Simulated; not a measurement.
# F6PtMo, LDA with spin-orbit coupling: a self-consistent calculation at fixed positions

Program: an electronic-structure code (development build), plane waves with its own PAW datasets. The cell is a known structure type with other elements put in, then strained and with its atoms displaced. It was generated, and needn't be a real material.

## Input

Lengths are in Å, energies in eV and positions fractional. Keys for the starting density, mixing and convergence are left out.

```yaml
crystal:
  lattice:
    - [5.139588, -0.003622, 0.002336]
    - [-2.572931, 4.456459, 0.002301]
    - [0.004268, -2.966029, 4.789456]
  atoms:
    - { symbol: F, position: [0.230229, 0.890311, 0.760867] }
    - { symbol: F, position: [0.87275, 0.10942, 0.756806] }
    - { symbol: F, position: [0.644291, 0.518529, 0.754896] }
    - { symbol: F, position: [0.772622, 0.132373, 0.239508] }
    - { symbol: F, position: [0.109102, 0.885855, 0.237412] }
    - { symbol: F, position: [0.366562, 0.479916, 0.23883] }
    - { symbol: Pt, position: [0.000646, 0.005655, 0.99516] }
    - { symbol: Mo, position: [0.496453, 0.987619, 0.492198] }
kpoints:
  mp_grid: { grid: [4, 5, 4], shift: [0.0, 0.0, 0.5] }
magnetization:
  noncollinear: true
  spin_orbit: true
scf:
  occupations: { method: gaussian, width: 0.0726 }
hamiltonian:
  pseudopotentials: { kind: paw_fr }
  xc: lda
basis:
  ecutwfc: 420
```

## Result

- Free energy: -21878.7671 eV per cell, -2734.8459 eV per atom (its zero depends on the PAW datasets)
- Energy extrapolated to zero smearing: -21878.7499 eV per cell
- Valence electrons: 74
- k-points at the start of the run: 40
- Spin: spinor wavefunctions, with every site's spin moment under 0.01 μB

Electrons near each atom are the smooth valence density's integral over a sphere (radii in Å: F 0.96, Pt 1.40, Mo 1.40). The spheres may overlap, only waves up to 11 Å⁻¹ are summed, and the values aren't ionic charges.

| Atom | Electrons |
|---|---|
| F 1 | 6.78 |
| F 2 | 6.77 |
| F 3 | 6.73 |
| F 4 | 6.74 |
| F 5 | 6.73 |
| F 6 | 6.74 |
| Pt 7 | 18.03 |
| Mo 8 | 12.57 |

Long-wave Fourier components of the smooth valence density, as its integral over the cell times exp(-iG·r), in electrons:

| h k l | d, Å | Re | Im |
|---|---|---|---|
| 0 0 1 | 4.792 | 5.91 | -0.06 |
| 1 -1 0 | 4.255 | 6.90 | 0.21 |
| 0 1 -1 | 4.253 | 6.07 | -1.77 |
| 1 0 0 | 4.252 | 6.34 | 0.52 |
| 0 1 0 | 3.789 | 27.6 | -0.27 |
| 1 -1 1 | 3.786 | 27.8 | 0.41 |
| 1 0 -1 | 3.780 | 27.4 | -0.70 |
| 1 0 1 | 2.798 | 12.7 | 0.29 |
| 1 -1 -1 | 2.797 | 12.0 | -0.66 |
| 0 1 -2 | 2.795 | 12.3 | -0.83 |
| 1 -2 1 | 2.573 | 1.88 | 0.24 |
| 1 1 -1 | 2.570 | 2.93 | 0.58 |
| 2 -1 0 | 2.570 | 1.76 | -1.03 |
| 0 1 1 | 2.417 | 1.46 | -0.21 |

A later search on this cell and these settings reached a lower state, so the state above isn't the ground state.
